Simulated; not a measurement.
# SmSi2Os2, a composed functional: a self-consistent calculation at fixed positions

Program: an electronic-structure code (development build), plane waves with its own PAW datasets. The cell is a known structure type with other elements put in, then strained and with its atoms displaced. It was generated, and needn't be a real material.

## Input

Lengths are in Å, energies in eV and positions fractional. Keys for the starting density, mixing and convergence are left out.

```yaml
crystal:
  lattice:
    - [0.016274, 4.156208, 0.015163]
    - [4.203524, 0.016274, 0.007153]
    - [2.101534, 2.068508, -4.807192]
  atoms:
    - { symbol: Sm, position: [0.997038, 0.99377, 0.999099] }
    - { symbol: Si, position: [0.377777, 0.36338, 0.250487] }
    - { symbol: Si, position: [0.621229, 0.626716, 0.744512] }
    - { symbol: Os, position: [0.751919, 0.242709, 0.511488] }
    - { symbol: Os, position: [0.249079, 0.744396, 0.506385] }
kpoints:
  mp_grid: { grid: [5, 5, 4], shift: [0.0, 0.0, 0.5] }
magnetization:
  spin_polarized: false
scf:
  occupations: { method: cold, width: 0.1051 }
  lower_state_search: "off"
hamiltonian:
  pseudopotentials: { kind: paw }
  xc: { exchange: { rpbe: 0.11, b88: 0.89 }, correlation: pbesol }
basis:
  ecutwfc: 420
```

## Result

- Free energy: -32433.5677 eV per cell, -6486.7135 eV per atom (its zero depends on the PAW datasets)
- Energy extrapolated to zero smearing: -32433.5653 eV per cell
- Valence electrons: 56
- k-points at the start of the run: 50
- Spin: not polarised

Electrons near each atom are the smooth valence density's integral over a sphere (radii in Å: Sm 1.40, Si 1.40, Os 1.40). The spheres may overlap, only waves up to 11 Å⁻¹ are summed, and the values aren't ionic charges.

| Atom | Electrons |
|---|---|
| Sm 1 | 13.74 |
| Si 2 | 4.00 |
| Si 3 | 4.19 |
| Os 4 | 15.12 |
| Os 5 | 15.13 |

Long-wave Fourier components of the smooth valence density, as the integral over the cell of the density times exp(-iG·r), in electrons:

| h k l | d, Å | Re | Im |
|---|---|---|---|
| 0 0 1 | 4.818 | -13.4 | 1.51 |
| 0 1 0 | 3.858 | 8.27 | 0.35 |
| 0 1 1 | 3.848 | 8.20 | 0.34 |
| 1 0 0 | 3.826 | 8.14 | 0.19 |
| 1 0 1 | 3.806 | 7.54 | 0.24 |
| 1 1 1 | 2.967 | -7.38 | 1.01 |
| 1 -1 0 | 2.944 | -7.31 | 0.56 |
| 0 1 -1 | 2.556 | 7.89 | 0.23 |
| 1 0 -1 | 2.551 | 8.23 | 0.09 |
| 0 1 2 | 2.548 | 7.70 | 0.45 |
| 1 1 0 | 2.535 | 22.0 | 0.95 |
| 1 0 2 | 2.533 | 8.68 | 0.18 |
| 1 1 2 | 2.518 | 21.8 | -0.63 |
| 1 -1 -1 | 2.515 | 21.9 | -0.01 |

This state isn't known to be the ground state. Spin polarisation was switched off, and a magnetic state may lie much lower.
